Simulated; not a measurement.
# SrTiO3, PBE: a self-consistent calculation at fixed positions

Program: an electronic-structure code (development build), plane waves with its own PAW datasets. The cell is a known structure type with other elements put in, then strained and with its atoms displaced. It was generated, and needn't be a real material.

## Input

Lengths are in Å, energies in eV and positions fractional. Keys for the starting density, mixing and convergence are left out.

```yaml
crystal:
  lattice:
    - [3.865397, -0.140164, 0.046384]
    - [-0.140164, 3.788514, 0.042781]
    - [0.046582, 0.042964, 3.814207]
  atoms:
    - { symbol: Sr, position: [0.006539, 0.023605, 0.985945] }
    - { symbol: Ti, position: [0.487281, 0.499875, 0.494169] }
    - { symbol: O, position: [0.495202, 0.492434, 0.009934] }
    - { symbol: O, position: [0.490269, 0.009327, 0.512647] }
    - { symbol: O, position: [0.99926, 0.490127, 0.503004] }
kpoints:
  mp_grid: { grid: [5, 5, 5], shift: [0.5, 0.5, 0.5] }
magnetization:
  spin_polarized: false
scf:
  occupations: { method: fermi_dirac, width: 0.0187 }
  lower_state_search: "off"
hamiltonian:
  pseudopotentials: { kind: paw }
  xc: pbe
basis:
  ecutwfc: 420
```

## Result

- Free energy: -7753.9586 eV per cell, -1550.7917 eV per atom (its zero depends on the PAW datasets)
- Energy extrapolated to zero smearing: -7753.9586 eV per cell
- Valence electrons: 40
- k-points at the start of the run: 63
- Spin: not polarised

Electrons near each atom are the smooth valence density's integral over a sphere (radii in Å: Sr 1.40, Ti 1.40, O 0.95). The spheres may overlap, only waves up to 11 Å⁻¹ are summed, and the values aren't ionic charges.

| Atom | Electrons |
|---|---|
| Sr 1 | 8.15 |
| Ti 2 | 12.56 |
| O 3 | 5.80 |
| O 4 | 5.80 |
| O 5 | 5.78 |

Long-wave Fourier components of the smooth valence density, as its integral over the cell times exp(-iG·r), in electrons:

| h k l | d, Å | Re | Im |
|---|---|---|---|
| 1 0 0 | 3.857 | -7.57 | -1.38 |
| 0 0 1 | 3.813 | -7.60 | 0.40 |
| 0 1 0 | 3.780 | -7.63 | -1.75 |
| 1 -1 0 | 2.805 | 6.73 | 0.66 |
| 1 0 1 | 2.747 | 6.52 | 1.12 |
| 0 1 1 | 2.717 | 6.51 | 0.85 |
| 1 0 -1 | 2.678 | 6.30 | -0.13 |
| 0 1 -1 | 2.653 | 6.19 | -1.37 |
| 1 1 0 | 2.606 | 6.06 | -0.16 |
| 1 -1 1 | 2.260 | 8.17 | -0.48 |
| 1 -1 -1 | 2.258 | 8.13 | 0.56 |
| 1 1 1 | 2.186 | 7.79 | -0.97 |
| 1 1 -1 | 2.118 | 7.23 | 0.08 |
| 2 0 0 | 1.928 | 15.3 | 1.11 |

This state isn't known to be the ground state.
